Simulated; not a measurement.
# Pr2Te8Sc2, r2SCAN: a self-consistent calculation at fixed positions

Program: an electronic-structure code (development build), plane waves with its own PAW datasets. The cell is a known structure type with other elements put in, at an estimated volume. It was generated, and needn't be a real material.

## Input

Lengths are in Å, energies in eV and positions fractional. Keys for the starting density, mixing and convergence are left out.

```yaml
crystal:
  lattice:
    - [6.648231, 0.0, 0.0]
    - [0.0, 6.648231, 0.0]
    - [0.0, 0.0, 8.403177]
  atoms:
    - { symbol: Pr, position: [0.25, 0.25, 0.5] }
    - { symbol: Pr, position: [0.75, 0.75, 0.5] }
    - { symbol: Te, position: [0.60816, 0.10816, 0.28351] }
    - { symbol: Te, position: [0.39184, 0.60816, 0.28351] }
    - { symbol: Te, position: [0.89184, 0.39184, 0.28351] }
    - { symbol: Te, position: [0.10816, 0.89184, 0.28351] }
    - { symbol: Te, position: [0.60816, 0.39184, 0.71649] }
    - { symbol: Te, position: [0.39184, 0.89184, 0.71649] }
    - { symbol: Te, position: [0.89184, 0.10816, 0.71649] }
    - { symbol: Te, position: [0.10816, 0.60816, 0.71649] }
    - { symbol: Sc, position: [0.25, 0.25, 0.0] }
    - { symbol: Sc, position: [0.75, 0.75, 0.0] }
kpoints:
  mp_grid: { grid: [3, 3, 2], shift: [0.0, 0.0, 0.5] }
magnetization:
  spin_polarized: false
scf:
  occupations: { method: fermi_dirac }
  lower_state_search: standard
hamiltonian:
  pseudopotentials: { kind: paw }
  xc: r2scan
basis:
  ecutwfc: 500
```

## Result

- Free energy: -74142.9213 eV per cell, -6178.5768 eV per atom (its zero depends on the PAW datasets)
- Energy extrapolated to zero smearing: -74142.4830 eV per cell
- Valence electrons: 176
- k-points at the start of the run: 9 (the crystal's symmetry wasn't imposed)
- Spin: not polarised

Electrons near each atom are the smooth valence density's integral over a sphere (radii in Å: Pr 1.40, Te 1.40, Sc 1.40). The spheres may overlap, only waves up to 11 Å⁻¹ are summed, and the values aren't ionic charges.

| Atom | Electrons |
|---|---|
| Pr 1 | 10.48 |
| Pr 2 | 10.48 |
| Te 3 | 14.20 |
| Te 4 | 14.20 |
| Te 5 | 14.21 |
| Te 6 | 14.20 |
| Te 7 | 14.20 |
| Te 8 | 14.20 |
| Te 9 | 14.20 |
| Te 10 | 14.21 |
| Sc 11 | 9.14 |
| Sc 12 | 9.14 |

Long-wave Fourier components of the smooth valence density, as its integral over the cell times exp(-iG·r), in electrons:

| h k l | d, Å | Re | Im |
|---|---|---|---|
| 0 0 1 | 8.403 | -27.7 | 0.00 |
| 0 1 1 | 5.214 | -0.02 | 0.00 |
| 1 0 1 | 5.214 | 0.02 | 0.00 |
| 1 1 0 | 4.701 | 5.33 | 0.00 |
| 1 -1 0 | 4.701 | -5.33 | 0.00 |
| 0 0 2 | 4.202 | -55.0 | 0.00 |
| 1 1 1 | 4.103 | -7.13 | 0.00 |
| 1 1 -1 | 4.103 | -7.14 | 0.00 |
| 1 -1 1 | 4.103 | 7.13 | 0.00 |
| 1 -1 -1 | 4.103 | 7.13 | 0.00 |
| 0 1 2 | 3.552 | 0.02 | 0.00 |
| 1 0 2 | 3.552 | -0.02 | 0.00 |
| 0 2 0 | 3.324 | -8.97 | 0.00 |
| 2 0 0 | 3.324 | -8.97 | 0.00 |

This state isn't known to be the ground state.
